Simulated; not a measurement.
# Ni2F12Pt2, PBE +U: a self-consistent calculation at fixed positions

Program: an electronic-structure code (development build), plane waves with its own PAW datasets. The cell matches entry 1536617 of the Crystallography Open Database, at 1.046 times its volume per atom.

## Input

Lengths are in Å, energies in eV and positions fractional. Keys for the starting density, mixing and convergence are left out.

```yaml
crystal:
  lattice:
    - [0.0, 2.88902228, 9.25675894]
    - [5.0039278, 0.0, 0.0]
    - [0.0, -2.88902228, 4.62837947]
  atoms:
    - { symbol: Ni, position: [0.0, 0.5, 0.5] }
    - { symbol: Ni, position: [0.5, 0.0, 0.5] }
    - { symbol: F, position: [0.4345, 0.8075, 0.882] }
    - { symbol: F, position: [0.9345, 0.3075, 0.882] }
    - { symbol: F, position: [0.062, 0.82, 0.627] }
    - { symbol: F, position: [0.562, 0.32, 0.627] }
    - { symbol: F, position: [0.2545, 0.3725, 0.242] }
    - { symbol: F, position: [0.7545, 0.8725, 0.242] }
    - { symbol: F, position: [0.0655, 0.6925, 0.118] }
    - { symbol: F, position: [0.5655, 0.1925, 0.118] }
    - { symbol: F, position: [0.438, 0.68, 0.373] }
    - { symbol: F, position: [0.938, 0.18, 0.373] }
    - { symbol: F, position: [0.2455, 0.1275, 0.758] }
    - { symbol: F, position: [0.7455, 0.6275, 0.758] }
    - { symbol: Pt, position: [0.0, 0.0, 0.0] }
    - { symbol: Pt, position: [0.5, 0.5, 0.0] }
kpoints:
  mp_grid: { grid: [3, 4, 4], shift: [0.5, 0.0, 0.5] }
magnetization:
  spin_polarized: true
scf:
  occupations: { method: fermi_dirac }
hamiltonian:
  pseudopotentials: { kind: paw }
  xc: pbe
  hubbard:
    projectors: all-electron-ortho-atomic
    sites: [{ species: Ni, l: d, u: 4.16, j: 0.88 }]
basis:
  ecutwfc: 420
```

## Result

- Free energy: -46415.8832 eV per cell, -2900.9927 eV per atom (its zero depends on the PAW datasets)
- Energy extrapolated to zero smearing: -46415.8832 eV per cell
- Valence electrons: 156
- k-points at the start of the run: 24
- Spin: collinear
- Total spin moment of the cell: about 4.0 μB

Electrons near each atom are the smooth valence density's integral over a sphere (radii in Å: Ni 1.38, F 0.96, Pt 1.40). The spheres may overlap, only waves up to 11 Å⁻¹ are summed, and the values aren't ionic charges. The spin moments are the program's own, from other spheres that don't overlap.

| Atom | Electrons | Spin moment, μB |
|---|---|---|
| Ni 1 | 17.59 | 1.71 |
| Ni 2 | 17.59 | 1.71 |
| F 3 | 6.74 | 0.03 |
| F 4 | 6.74 | 0.03 |
| F 5 | 6.74 | 0.03 |
| F 6 | 6.74 | 0.03 |
| F 7 | 6.74 | 0.03 |
| F 8 | 6.74 | 0.03 |
| F 9 | 6.74 | 0.03 |
| F 10 | 6.74 | 0.03 |
| F 11 | 6.74 | 0.03 |
| F 12 | 6.74 | 0.03 |
| F 13 | 6.74 | 0.03 |
| F 14 | 6.74 | 0.03 |
| Pt 15 | 17.67 | 0.03 |
| Pt 16 | 17.67 | 0.03 |

Long-wave Fourier components of the smooth valence density, as its integral over the cell times exp(-iG·r), in electrons:

| h k l | d, Å | Re | Im |
|---|---|---|---|
| 2 0 1 | 4.628 | -2.58 | 0.00 |
| 0 0 1 | 4.137 | -1.45 | 0.00 |
| 1 1 0 | 4.137 | -1.45 | 0.00 |
| 1 -1 0 | 4.137 | -1.45 | 0.00 |
| 2 0 0 | 3.676 | 62.6 | 0.00 |
| 1 1 1 | 3.676 | 62.6 | 0.00 |
| 1 -1 1 | 3.676 | 62.6 | 0.00 |
| 2 0 2 | 2.709 | 36.6 | 0.00 |
| 3 1 1 | 2.709 | 36.6 | 0.00 |
| 3 -1 1 | 2.709 | 36.6 | 0.00 |
| 1 1 -1 | 2.502 | 14.5 | 0.00 |
| 1 -1 -1 | 2.502 | 14.5 | 0.00 |
| 0 2 0 | 2.502 | 14.5 | 0.00 |
| 4 0 1 | 2.338 | -8.74 | 0.00 |

This state isn't known to be the ground state.
